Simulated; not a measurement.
# Ag6Cs2Zr, a composed functional: a self-consistent calculation at fixed positions

Program: an electronic-structure code (development build), plane waves with its own PAW datasets. The cell is a known structure type with other elements put in, at an estimated volume. It was generated, and needn't be a real material.

## Input

Lengths are in Å, energies in eV and positions fractional. Keys for the starting density, mixing and convergence are left out.

```yaml
crystal:
  lattice:
    - [0.0, 5.049966, 5.049966]
    - [5.049966, 0.0, 5.049966]
    - [5.049966, 5.049966, 0.0]
  atoms:
    - { symbol: Ag, position: [0.75, 0.25, 0.25] }
    - { symbol: Ag, position: [0.25, 0.75, 0.25] }
    - { symbol: Ag, position: [0.25, 0.75, 0.75] }
    - { symbol: Ag, position: [0.75, 0.25, 0.75] }
    - { symbol: Ag, position: [0.25, 0.25, 0.75] }
    - { symbol: Ag, position: [0.75, 0.75, 0.25] }
    - { symbol: Cs, position: [0.25, 0.25, 0.25] }
    - { symbol: Cs, position: [0.75, 0.75, 0.75] }
    - { symbol: Zr, position: [0.0, 0.0, 0.0] }
kpoints:
  mp_grid: { grid: [3, 3, 3], shift: [0.0, 0.0, 0.0] }
magnetization:
  spin_polarized: false
scf:
  occupations: { method: cold, width: 0.0294 }
  lower_state_search: "off"
hamiltonian:
  pseudopotentials: { kind: paw }
  xc: { exchange: b88, correlation: pbe }
basis:
  ecutwfc: 420
```

## Result

- Free energy: -61232.7441 eV per cell, -6803.6382 eV per atom (its zero depends on the PAW datasets)
- Energy extrapolated to zero smearing: -61232.7448 eV per cell
- Valence electrons: 144
- k-points at the start of the run: 4
- Spin: not polarised

Electrons near each atom are the smooth valence density's integral over a sphere (radii in Å: Ag 1.40, Cs 1.40, Zr 1.40). The spheres may overlap, only waves up to 11 Å⁻¹ are summed, and the values aren't ionic charges.

| Atom | Electrons |
|---|---|
| Ag 1 | 18.06 |
| Ag 2 | 18.06 |
| Ag 3 | 18.06 |
| Ag 4 | 18.06 |
| Ag 5 | 18.06 |
| Ag 6 | 18.06 |
| Cs 7 | 6.72 |
| Cs 8 | 6.72 |
| Zr 9 | 10.33 |

Long-wave Fourier components of the smooth valence density, as its integral over the cell times exp(-iG·r), in electrons:

| h k l | d, Å | Re | Im |
|---|---|---|---|
| 0 0 1 | 5.831 | 9.72 | 0.00 |
| 0 1 0 | 5.831 | 9.72 | 0.00 |
| 1 0 0 | 5.831 | 9.72 | 0.00 |
| 1 1 1 | 5.831 | 9.72 | 0.00 |
| 0 1 1 | 5.050 | 29.7 | 0.00 |
| 1 0 1 | 5.050 | 29.7 | 0.00 |
| 1 1 0 | 5.050 | 29.7 | 0.00 |
| 0 1 -1 | 3.571 | -13.2 | 0.00 |
| 1 0 -1 | 3.571 | -13.2 | 0.00 |
| 1 1 2 | 3.571 | -13.2 | 0.00 |
| 1 -1 0 | 3.571 | -13.2 | 0.00 |
| 1 2 1 | 3.571 | -13.2 | 0.00 |
| 2 1 1 | 3.571 | -13.2 | 0.00 |
| 0 1 2 | 3.045 | 5.88 | 0.00 |

This state isn't known to be the ground state.
